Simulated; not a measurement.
# Ti8O23CBa8, r2SCAN: a self-consistent calculation at fixed positions

Program: an electronic-structure code (development build), plane waves with its own PAW datasets. The cell is a crystal's, with a point defect. It was generated, and needn't be a real material.

## Input

Lengths are in Å, energies in eV and positions fractional. Keys for the starting density, mixing and convergence are left out.

```yaml
crystal:
  lattice:
    - [8.10643441, 0.0, 0.0]
    - [0.0, 8.10643441, 0.0]
    - [0.0, 0.0, 8.10643441]
  atoms:
    - { symbol: Ti, position: [0.0, 0.0, 0.0] }
    - { symbol: Ti, position: [0.0, 0.0, 0.5] }
    - { symbol: Ti, position: [0.0, 0.5, 0.0] }
    - { symbol: Ti, position: [0.0, 0.5, 0.5] }
    - { symbol: Ti, position: [0.5, 0.0, 0.0] }
    - { symbol: Ti, position: [0.5, 0.0, 0.5] }
    - { symbol: Ti, position: [0.5, 0.5, 0.0] }
    - { symbol: Ti, position: [0.5, 0.5, 0.5] }
    - { symbol: O, position: [0.25, 0.0, 0.0] }
    - { symbol: O, position: [0.25, 0.0, 0.5] }
    - { symbol: O, position: [0.25, 0.5, 0.0] }
    - { symbol: O, position: [0.25, 0.5, 0.5] }
    - { symbol: O, position: [0.75, 0.0, 0.0] }
    - { symbol: O, position: [0.75, 0.0, 0.5] }
    - { symbol: O, position: [0.75, 0.5, 0.0] }
    - { symbol: O, position: [0.75, 0.5, 0.5] }
    - { symbol: O, position: [0.0, 0.25, 0.0] }
    - { symbol: O, position: [0.0, 0.25, 0.5] }
    - { symbol: O, position: [0.0, 0.75, 0.0] }
    - { symbol: O, position: [0.0, 0.75, 0.5] }
    - { symbol: O, position: [0.5, 0.25, 0.0] }
    - { symbol: O, position: [0.5, 0.25, 0.5] }
    - { symbol: O, position: [0.5, 0.75, 0.0] }
    - { symbol: O, position: [0.5, 0.75, 0.5] }
    - { symbol: O, position: [0.0, 0.0, 0.25] }
    - { symbol: O, position: [0.0, 0.0, 0.75] }
    - { symbol: O, position: [0.0, 0.5, 0.25] }
    - { symbol: O, position: [0.0, 0.5, 0.75] }
    - { symbol: O, position: [0.5, 0.0, 0.25] }
    - { symbol: O, position: [0.5, 0.0, 0.75] }
    - { symbol: O, position: [0.5, 0.5, 0.25] }
    - { symbol: C, position: [0.5, 0.5, 0.75], spin: 2.0 }
    - { symbol: Ba, position: [0.25, 0.25, 0.25] }
    - { symbol: Ba, position: [0.25, 0.25, 0.75] }
    - { symbol: Ba, position: [0.25, 0.75, 0.25] }
    - { symbol: Ba, position: [0.25, 0.75, 0.75] }
    - { symbol: Ba, position: [0.75, 0.25, 0.25] }
    - { symbol: Ba, position: [0.75, 0.25, 0.75] }
    - { symbol: Ba, position: [0.75, 0.75, 0.25] }
    - { symbol: Ba, position: [0.75, 0.75, 0.75] }
kpoints:
  mp_grid: { grid: [3, 3, 3], shift: [0.5, 0.5, 0.5] }
magnetization:
  spin_polarized: true
scf:
  occupations: { method: gaussian, width: 0.0479 }
hamiltonian:
  pseudopotentials: { kind: paw }
  xc: r2scan
basis:
  ecutwfc: 500
```

## Result

- Free energy: -81147.0161 eV per cell, -2028.6754 eV per atom (its zero depends on the PAW datasets)
- Energy extrapolated to zero smearing: -81147.0161 eV per cell
- Valence electrons: 318
- k-points at the start of the run: 6
- Spin: collinear

Electrons near each atom are the smooth valence density's integral over a sphere (radii in Å: Ti 1.40, O 0.95, C 1.06, Ba 1.40). The spheres may overlap, only waves up to 11 Å⁻¹ are summed, and the values aren't ionic charges. The spin moments are the program's own, from other spheres that don't overlap.

| Atom | Electrons | Spin moment, μB |
|---|---|---|
| Ti 1 | 11.42 | 0.00 |
| Ti 2 | 11.42 | 0.00 |
| Ti 3 | 11.43 | 0.00 |
| Ti 4 | 11.43 | 0.00 |
| Ti 5 | 11.43 | 0.00 |
| Ti 6 | 11.43 | 0.00 |
| Ti 7 | 11.56 | 0.00 |
| Ti 8 | 11.56 | 0.00 |
| O 9 | 5.72 | 0.00 |
| O 10 | 5.72 | 0.00 |
| O 11 | 5.71 | 0.04 |
| O 12 | 5.71 | 0.04 |
| O 13 | 5.72 | 0.00 |
| O 14 | 5.72 | 0.00 |
| O 15 | 5.71 | 0.04 |
| O 16 | 5.71 | 0.04 |
| O 17 | 5.72 | 0.00 |
| O 18 | 5.72 | 0.00 |
| O 19 | 5.72 | 0.00 |
| O 20 | 5.72 | 0.00 |
| O 21 | 5.71 | 0.04 |
| O 22 | 5.71 | 0.04 |
| O 23 | 5.71 | 0.04 |
| O 24 | 5.71 | 0.04 |
| O 25 | 5.72 | 0.00 |
| O 26 | 5.71 | 0.02 |
| O 27 | 5.71 | 0.01 |
| O 28 | 5.71 | 0.01 |
| O 29 | 5.71 | 0.01 |
| O 30 | 5.71 | 0.01 |
| O 31 | 5.73 | -0.01 |
| C 32 | 3.69 | 0.88 |
| Ba 33 | 7.41 | 0.00 |
| Ba 34 | 7.42 | 0.02 |
| Ba 35 | 7.41 | 0.00 |
| Ba 36 | 7.42 | 0.02 |
| Ba 37 | 7.41 | 0.00 |
| Ba 38 | 7.42 | 0.02 |
| Ba 39 | 7.41 | 0.00 |
| Ba 40 | 7.42 | 0.02 |

Long-wave Fourier components of the smooth valence density, as its integral over the cell times exp(-iG·r), in electrons:

| h k l | d, Å | Re | Im |
|---|---|---|---|
| 0 0 1 | 8.106 | 0.00 | -2.10 |
| 0 1 0 | 8.106 | 2.03 | 0.00 |
| 1 0 0 | 8.106 | 2.03 | 0.00 |
| 0 1 1 | 5.732 | 0.00 | 2.14 |
| 0 1 -1 | 5.732 | 0.00 | -2.14 |
| 1 0 1 | 5.732 | 0.00 | 2.14 |
| 1 0 -1 | 5.732 | 0.00 | -2.14 |
| 1 1 0 | 5.732 | -2.04 | 0.00 |
| 1 -1 0 | 5.732 | -2.04 | 0.00 |
| 1 1 1 | 4.680 | 0.00 | -2.17 |
| 1 1 -1 | 4.680 | 0.00 | 2.17 |
| 1 -1 1 | 4.680 | 0.00 | -2.17 |
| 1 -1 -1 | 4.680 | 0.00 | 2.17 |
| 0 0 2 | 4.053 | 70.4 | 0.00 |

This state isn't known to be the ground state.
